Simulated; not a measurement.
# Hg4H9Rb2, r2SCAN: a self-consistent calculation at fixed positions

Program: an electronic-structure code (development build), plane waves with its own PAW datasets. The cell is a crystal's, with a point defect. It was generated, and needn't be a real material.

## Input

Lengths are in Å, energies in eV and positions fractional. Keys for the starting density, mixing and convergence are left out.

```yaml
crystal:
  lattice:
    - [6.622672, -0.007537, -0.020323]
    - [-0.005683, 5.092196, 0.01632]
    - [-2.595988, 0.030605, 8.443048]
  atoms:
    - { symbol: Hg, position: [0.008461, 0.244738, 0.145324] }
    - { symbol: Hg, position: [0.071695, 0.742373, 0.853876] }
    - { symbol: H, position: [0.616064, 0.272017, 0.092318] }
    - { symbol: H, position: [0.343516, 0.771992, 0.90807] }
    - { symbol: H, position: [0.003638, 0.279845, 0.791826] }
    - { symbol: H, position: [0.964317, 0.783588, 0.210853] }
    - { symbol: Rb, position: [0.458277, 0.192001, 0.723106] }
    - { symbol: Rb, position: [0.555984, 0.757993, 0.246927] }
    - { symbol: H, position: [0.772548, 0.767891, 0.862154] }
    - { symbol: H, position: [0.065103, 0.230856, 0.456147] }
    - { symbol: H, position: [0.892136, 0.770384, 0.548879] }
    - { symbol: H, position: [0.565214, 0.274005, 0.450105] }
    - { symbol: H, position: [0.421412, 0.773212, 0.543713] }
    - { symbol: Hg, position: [0.857579, 0.25339, 0.557649] }
    - { symbol: Hg, position: [0.141315, 0.759672, 0.453606] }
kpoints:
  mp_grid: { grid: [3, 4, 2], shift: [0.0, 0.0, 0.0] }
magnetization:
  spin_polarized: false
scf:
  occupations: { method: fermi_dirac }
  lower_state_search: "off"
hamiltonian:
  pseudopotentials: { kind: paw }
  xc: r2scan
basis:
  ecutwfc: 500
```

## Result

- Free energy: -62006.3010 eV per cell, -4133.7534 eV per atom (its zero depends on the PAW datasets)
- Energy extrapolated to zero smearing: -62006.2546 eV per cell
- Valence electrons: 107
- k-points at the start of the run: 14
- Spin: not polarised

Electrons near each atom are the smooth valence density's integral over a sphere (radii in Å: Hg 1.40, H 0.66, Rb 1.40). The spheres may overlap, only waves up to 11 Å⁻¹ are summed, and the values aren't ionic charges.

| Atom | Electrons |
|---|---|
| Hg 1 | 18.41 |
| Hg 2 | 18.54 |
| H 3 | 0.54 |
| H 4 | 0.63 |
| H 5 | 0.57 |
| H 6 | 0.54 |
| Rb 7 | 7.47 |
| Rb 8 | 7.46 |
| H 9 | 0.56 |
| H 10 | 0.62 |
| H 11 | 0.57 |
| H 12 | 0.60 |
| H 13 | 0.62 |
| Hg 14 | 18.61 |
| Hg 15 | 18.56 |

Long-wave Fourier components of the smooth valence density, as its integral over the cell times exp(-iG·r), in electrons:

| h k l | d, Å | Re | Im |
|---|---|---|---|
| 0 0 1 | 8.435 | -14.7 | 1.88 |
| 1 0 0 | 6.324 | 42.9 | -6.74 |
| 1 0 -1 | 5.984 | -0.98 | -3.74 |
| 0 1 0 | 5.092 | 3.39 | 1.07 |
| 1 0 1 | 4.464 | 0.80 | -4.17 |
| 0 1 1 | 4.372 | -5.66 | 1.48 |
| 0 1 -1 | 4.347 | 3.19 | 0.77 |
| 0 0 2 | 4.218 | 7.25 | -3.13 |
| 1 0 -2 | 4.118 | -3.91 | 0.36 |
| 1 -1 0 | 3.967 | -27.7 | 0.17 |
| 1 1 0 | 3.966 | 24.3 | -2.65 |
| 1 -1 -1 | 3.887 | -6.99 | 12.8 |
| 1 1 -1 | 3.869 | 6.10 | -4.14 |
| 1 1 1 | 3.362 | -38.1 | 2.69 |

This state isn't known to be the ground state.
